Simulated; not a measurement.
# H8N4Li4, r2SCAN: a self-consistent calculation at fixed positions

Program: an electronic-structure code (development build), plane waves with its own PAW datasets. The cell is a slab in vacuum. It was generated, and needn't be a real material.

## Input

Lengths are in Å, energies in eV and positions fractional. Keys for the starting density, mixing and convergence are left out.

```yaml
crystal:
  lattice:
    - [4.953629, 0.0, 0.0]
    - [-2.452148, -5.665561, 0.0]
    - [0.0, 0.0, 21.14363]
  atoms:
    - { symbol: H, position: [0.63906, 0.061336, 0.55687789] }
    - { symbol: H, position: [0.895474, 0.533409, 0.55884479] }
    - { symbol: H, position: [0.277718, 0.768329, 0.40201233] }
    - { symbol: H, position: [0.594807, 0.456686, 0.5129618] }
    - { symbol: "N", position: [0.785535, 0.026199, 0.53012123] }
    - { symbol: "N", position: [0.040428, 0.587854, 0.59798767] }
    - { symbol: "N", position: [0.138175, 0.841078, 0.42972329] }
    - { symbol: "N", position: [0.444243, 0.379184, 0.48097354] }
    - { symbol: Li, position: [0.057731, 0.108994, 0.45331281] }
    - { symbol: Li, position: [0.753129, 0.517014, 0.40536709] }
    - { symbol: Li, position: [0.143651, 0.293904, 0.56245126] }
    - { symbol: Li, position: [0.567615, 0.126636, 0.45441952] }
    - { symbol: H, position: [0.698982, 0.859361, 0.52124622] }
    - { symbol: H, position: [0.23721, 0.703617, 0.57608331] }
    - { symbol: H, position: [0.118855, 0.761185, 0.47207198] }
    - { symbol: H, position: [0.358513, 0.514266, 0.46378986] }
kpoints:
  mp_grid: { grid: [4, 3, 1], shift: [0.0, 0.0, 0.0] }
magnetization:
  spin_polarized: false
scf:
  occupations: { method: fermi_dirac }
  lower_state_search: "off"
hamiltonian:
  pseudopotentials: { kind: paw }
  xc: r2scan
efield:
  axis: 3
  dipole_correction: true
basis:
  ecutwfc: 500
```

## Result

- Free energy: -2490.9262 eV per cell, -155.6829 eV per atom (its zero depends on the PAW datasets)
- Energy extrapolated to zero smearing: -2490.8640 eV per cell
- Valence electrons: 40
- k-points at the start of the run: 7
- Spin: not polarised

Electrons near each atom are the smooth valence density's integral over a sphere (radii in Å: H 0.66, N 1.02, Li 1.40). The spheres may overlap, only waves up to 11 Å⁻¹ are summed, and the values aren't ionic charges.

| Atom | Electrons |
|---|---|
| H 1 | 0.98 |
| H 2 | 0.92 |
| H 3 | 0.80 |
| H 4 | 1.04 |
| N 5 | 5.34 |
| N 6 | 5.02 |
| N 7 | 5.17 |
| N 8 | 5.23 |
| Li 9 | 3.34 |
| Li 10 | 2.66 |
| Li 11 | 2.90 |
| Li 12 | 3.12 |
| H 13 | 1.08 |
| H 14 | 0.91 |
| H 15 | 0.99 |
| H 16 | 0.79 |

Long-wave Fourier components of the smooth valence density, as its integral over the cell times exp(-iG·r), in electrons:

| h k l | d, Å | Re | Im |
|---|---|---|---|
| 0 0 1 | 21.144 | -36.6 | -0.56 |
| 0 0 2 | 10.572 | 27.6 | 1.23 |
| 0 0 3 | 7.048 | -16.0 | -2.12 |
| 0 1 0 | 5.666 | -0.72 | -0.04 |
| 0 1 1 | 5.473 | 0.28 | -1.34 |
| 0 1 -1 | 5.473 | -0.37 | 3.06 |
| 0 0 4 | 5.286 | 5.17 | 3.07 |
| 0 1 2 | 4.994 | 1.26 | 0.53 |
| 0 1 -2 | 4.994 | 2.59 | -6.41 |
| 1 0 0 | 4.546 | 5.03 | -1.55 |
| 1 -1 0 | 4.532 | -1.38 | -3.36 |
| 1 0 1 | 4.444 | -4.55 | 3.71 |
| 1 0 -1 | 4.444 | -3.00 | -1.41 |
| 1 -1 1 | 4.431 | -3.72 | 0.27 |

This state isn't known to be the ground state.
